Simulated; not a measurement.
# CeZnTe2, PBE: a self-consistent calculation at fixed positions

Program: an electronic-structure code (development build), plane waves with its own PAW datasets. The cell is a known structure type with other elements put in, then strained and with its atoms displaced. It was generated, and needn't be a real material.

## Input

Lengths are in Å, energies in eV and positions fractional. Keys for the starting density, mixing and convergence are left out.

```yaml
crystal:
  lattice:
    - [4.449021, 0.011018, -0.015785]
    - [-2.214969, 3.733964, 0.043998]
    - [-2.249987, 1.316672, 7.911091]
  atoms:
    - { symbol: Ce, position: [0.01014, 0.014347, 0.994707] }
    - { symbol: Zn, position: [0.503033, 0.504382, 0.490745] }
    - { symbol: Te, position: [0.268824, 0.729559, 0.790383] }
    - { symbol: Te, position: [0.741863, 0.26861, 0.202505] }
kpoints:
  mp_grid: { grid: [5, 5, 3], shift: [0.0, 0.0, 0.0] }
magnetization:
  spin_polarized: false
scf:
  occupations: { method: fermi_dirac }
  lower_state_search: "off"
hamiltonian:
  pseudopotentials: { kind: paw }
  xc: pbe
basis:
  ecutwfc: 420
```

## Result

- Free energy: -23856.9285 eV per cell, -5964.2321 eV per atom (its zero depends on the PAW datasets)
- Energy extrapolated to zero smearing: -23856.8285 eV per cell
- Valence electrons: 56
- k-points at the start of the run: 38
- Spin: not polarised

Electrons near each atom are the smooth valence density's integral over a sphere (radii in Å: Ce 1.40, Zn 1.40, Te 1.40). The spheres may overlap, only waves up to 11 Å⁻¹ are summed, and the values aren't ionic charges.

| Atom | Electrons |
|---|---|
| Ce 1 | 9.41 |
| Zn 2 | 10.82 |
| Te 3 | 14.22 |
| Te 4 | 14.21 |

Long-wave Fourier components of the smooth valence density, as its integral over the cell times exp(-iG·r), in electrons:

| h k l | d, Å | Re | Im |
|---|---|---|---|
| 0 0 1 | 7.890 | 6.92 | -0.14 |
| 0 0 2 | 3.945 | -3.39 | 0.68 |
| 1 0 0 | 3.785 | -5.07 | -0.16 |
| 1 -1 -1 | 3.776 | -4.68 | 0.53 |
| 0 1 0 | 3.682 | -6.00 | -0.32 |
| 1 0 -1 | 3.642 | -6.24 | -0.10 |
| 1 -1 0 | 3.614 | -6.11 | 1.08 |
| 0 1 1 | 3.585 | -6.31 | -0.67 |
| 1 -1 -2 | 3.230 | 32.6 | -2.72 |
| 1 0 1 | 3.222 | 32.5 | -0.03 |
| 0 1 -1 | 3.134 | 31.3 | -1.63 |
| 1 0 -2 | 2.973 | -12.3 | 1.21 |
| 0 1 2 | 2.962 | -11.7 | -1.25 |
| 1 -1 1 | 2.947 | -12.6 | -0.14 |

This state isn't known to be the ground state.
